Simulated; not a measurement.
# As2Zn2Ca, PBE: a self-consistent calculation at fixed positions

Program: an electronic-structure code (development build), plane waves with its own PAW datasets. The cell is a crystal's, with a point defect. It was generated, and needn't be a real material.

## Input

Lengths are in Å, energies in eV and positions fractional. Keys for the starting density, mixing and convergence are left out.

```yaml
crystal:
  lattice:
    - [4.106557, 0.003323, -0.000127]
    - [-2.0504, 3.562483, 0.002165]
    - [-0.000214, 0.004087, 6.920743]
  atoms:
    - { symbol: As, position: [0.317343, 0.640424, 0.26165] }
    - { symbol: Zn, position: [0.668595, 0.304056, 0.728222] }
    - { symbol: Ca, position: [0.035456, 0.981205, 0.035747] }
    - { symbol: Zn, position: [0.296448, 0.639975, 0.613569] }
    - { symbol: As, position: [0.707316, 0.369223, 0.374531] }
kpoints:
  mp_grid: { grid: [5, 5, 3], shift: [0.5, 0.5, 0.0] }
magnetization:
  spin_polarized: false
scf:
  occupations: { method: fermi_dirac }
  lower_state_search: "off"
hamiltonian:
  pseudopotentials: { kind: paw }
  xc: pbe
basis:
  ecutwfc: 420
```

## Result

- Free energy: -18166.8258 eV per cell, -3633.3652 eV per atom (its zero depends on the PAW datasets)
- Energy extrapolated to zero smearing: -18166.7981 eV per cell
- Valence electrons: 64
- k-points at the start of the run: 38
- Spin: not polarised

Electrons near each atom are the smooth valence density's integral over a sphere (radii in Å: As 1.40, Zn 1.40, Ca 1.40). The spheres may overlap, only waves up to 11 Å⁻¹ are summed, and the values aren't ionic charges.

| Atom | Electrons |
|---|---|
| As 1 | 14.42 |
| Zn 2 | 11.38 |
| Ca 3 | 8.54 |
| Zn 4 | 11.38 |
| As 5 | 14.26 |

Long-wave Fourier components of the smooth valence density, as its integral over the cell times exp(-iG·r), in electrons:

| h k l | d, Å | Re | Im |
|---|---|---|---|
| 0 0 1 | 6.921 | -12.1 | -7.08 |
| 0 1 0 | 3.564 | -17.2 | -0.36 |
| 1 0 0 | 3.561 | -8.41 | -1.69 |
| 1 -1 0 | 3.556 | -15.9 | -0.86 |
| 0 0 2 | 3.460 | -12.8 | -1.60 |
| 0 1 1 | 3.170 | 22.2 | 5.33 |
| 0 1 -1 | 3.167 | 9.13 | -2.36 |
| 1 0 1 | 3.167 | 5.48 | -3.30 |
| 1 0 -1 | 3.166 | 15.0 | -1.51 |
| 1 -1 -1 | 3.164 | 9.55 | 0.66 |
| 1 -1 1 | 3.162 | 18.2 | -2.50 |
| 0 1 2 | 2.484 | 20.9 | -1.91 |
| 1 0 2 | 2.482 | -2.18 | -2.13 |
| 0 1 -2 | 2.481 | 1.97 | 4.86 |

This state isn't known to be the ground state.
